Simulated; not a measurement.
# CuLi2Sb, a composed functional +U: a self-consistent calculation at fixed positions

Program: an electronic-structure code (development build), plane waves with its own PAW datasets. The cell is a known structure type with other elements put in, at an estimated volume. It was generated, and needn't be a real material.

## Input

Lengths are in Å, energies in eV and positions fractional. Keys for the starting density, mixing and convergence are left out.

```yaml
crystal:
  lattice:
    - [0.0, 3.153731, 3.153731]
    - [3.153731, 0.0, 3.153731]
    - [3.153731, 3.153731, 0.0]
  atoms:
    - { symbol: Cu, position: [0.75, 0.75, 0.75] }
    - { symbol: Li, position: [0.5, 0.5, 0.5] }
    - { symbol: Sb, position: [0.0, 0.0, 0.0] }
    - { symbol: Li, position: [0.25, 0.25, 0.25] }
kpoints:
  mp_grid: { grid: [5, 5, 5], shift: [0.0, 0.0, 0.0] }
magnetization:
  spin_polarized: false
scf:
  occupations: { method: methfessel_paxton, width: 0.0184 }
  lower_state_search: "off"
hamiltonian:
  pseudopotentials: { kind: paw }
  xc: { exchange: slater, correlation: lyp }
  hubbard:
    projectors: all-electron-ortho-atomic
    sites: [{ species: Cu, l: d, u_eff: 1.59 }]
basis:
  ecutwfc: 420
```

## Result

- Free energy: -13197.8096 eV per cell, -3299.4524 eV per atom (its zero depends on the PAW datasets)
- Energy extrapolated to zero smearing: -13197.8096 eV per cell
- Valence electrons: 40
- k-points at the start of the run: 10
- Spin: not polarised

Electrons near each atom are the smooth valence density's integral over a sphere (radii in Å: Cu 1.40, Li 1.40, Sb 1.40). The spheres may overlap, only waves up to 11 Å⁻¹ are summed, and the values aren't ionic charges.

| Atom | Electrons |
|---|---|
| Cu 1 | 18.52 |
| Li 2 | 2.73 |
| Sb 3 | 13.28 |
| Li 4 | 2.96 |

Eigenvalues of the Hubbard occupation matrices (for one spin):

- Cu 1 3d: 0.98 0.98 0.98 0.99 0.99

Long-wave Fourier components of the smooth valence density, as its integral over the cell times exp(-iG·r), in electrons:

| h k l | d, Å | Re | Im |
|---|---|---|---|
| 0 1 0 | 3.642 | 8.25 | 13.7 |
| 1 0 0 | 3.642 | 8.25 | 13.7 |
| 1 1 1 | 3.642 | 8.25 | -13.7 |
| 0 0 1 | 3.642 | 8.25 | 13.7 |
| 0 1 1 | 3.154 | -5.64 | 0.00 |
| 1 0 1 | 3.154 | -5.64 | 0.00 |
| 1 1 0 | 3.154 | -5.64 | 0.00 |
| 1 2 1 | 2.230 | 22.0 | 0.00 |
| 2 1 1 | 2.230 | 22.0 | 0.00 |
| 0 1 -1 | 2.230 | 22.0 | 0.00 |
| 1 0 -1 | 2.230 | 22.0 | 0.00 |
| 1 1 2 | 2.230 | 22.0 | 0.00 |
| 1 -1 0 | 2.230 | 22.0 | 0.00 |
| 0 2 1 | 1.902 | 3.99 | -9.43 |

This state isn't known to be the ground state.
